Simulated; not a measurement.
# K2Er2S4, PBE: a self-consistent calculation at fixed positions

Program: an electronic-structure code (development build), plane waves with its own PAW datasets. The cell matches entry 2020014 of the Crystallography Open Database, at 0.971 times its volume per atom.

## Input

Lengths are in Å, energies in eV and positions fractional. Keys for the starting density, mixing and convergence are left out.

```yaml
crystal:
  lattice:
    - [0.0, 2.28331141, 14.43616817]
    - [-1.97741281, -1.14166561, 14.43616817]
    - [1.97741281, -1.14166561, 14.43616817]
  atoms:
    - { symbol: K, position: [0.0, 0.0, 0.0] }
    - { symbol: K, position: [0.5, 0.5, 0.5] }
    - { symbol: Er, position: [0.25, 0.25, 0.25], spin: 3.0 }
    - { symbol: Er, position: [0.75, 0.75, 0.75], spin: -3.0 }
    - { symbol: S, position: [0.117035, 0.117035, 0.117035] }
    - { symbol: S, position: [0.617035, 0.617035, 0.617035] }
    - { symbol: S, position: [0.382965, 0.382965, 0.382965] }
    - { symbol: S, position: [0.882965, 0.882965, 0.882965] }
kpoints:
  mp_grid: { grid: [5, 5, 5], shift: [0.5, 0.5, 0.5] }
magnetization:
  spin_polarized: true
scf:
  occupations: { method: fermi_dirac }
hamiltonian:
  pseudopotentials: { kind: paw }
  xc: pbe
basis:
  ecutwfc: 420
```

## Result

- Free energy: -30872.4178 eV per cell, -3859.0522 eV per atom (its zero depends on the PAW datasets)
- Energy extrapolated to zero smearing: -30872.3742 eV per cell
- Valence electrons: 86
- k-points at the start of the run: 63 (the crystal's symmetry wasn't imposed)
- Spin: collinear
- Total spin moment of the cell: about 0.0 μB

Electrons near each atom are the smooth valence density's integral over a sphere (radii in Å: K 1.40, Er 1.40, S 1.32). The spheres may overlap, only waves up to 11 Å⁻¹ are summed, and the values aren't ionic charges. The spin moments are the program's own, from other spheres that don't overlap.

| Atom | Electrons | Spin moment, μB |
|---|---|---|
| K 1 | 7.88 | 0.00 |
| K 2 | 7.88 | 0.00 |
| Er 3 | 19.90 | 2.79 |
| Er 4 | 19.90 | -2.79 |
| S 5 | 5.42 | -0.05 |
| S 6 | 5.42 | 0.05 |
| S 7 | 5.42 | -0.05 |
| S 8 | 5.42 | 0.05 |

Long-wave Fourier components of the smooth valence density, as its integral over the cell times exp(-iG·r), in electrons:

| h k l | d, Å | Re | Im |
|---|---|---|---|
| 2 2 2 | 7.218 | -30.6 | 0.00 |
| 4 4 4 | 3.609 | 32.0 | 0.00 |
| 1 1 0 | 3.383 | -18.4 | 0.00 |
| 1 0 1 | 3.383 | -18.4 | 0.00 |
| 0 1 1 | 3.383 | -18.4 | 0.00 |
| 1 2 1 | 3.265 | 29.1 | 0.00 |
| 1 1 2 | 3.265 | 29.1 | 0.00 |
| 2 1 1 | 3.265 | 29.1 | 0.00 |
| 3 3 2 | 2.894 | 47.3 | 0.00 |
| 3 2 3 | 2.894 | 47.3 | 0.00 |
| 2 3 3 | 2.894 | 47.3 | 0.00 |
| 3 4 3 | 2.686 | -13.5 | 0.00 |
| 3 3 4 | 2.686 | -13.5 | 0.00 |
| 4 3 3 | 2.686 | -13.5 | 0.00 |

This state isn't known to be the ground state. An open f shell has many self-consistent states, and a run often ends in a higher one.
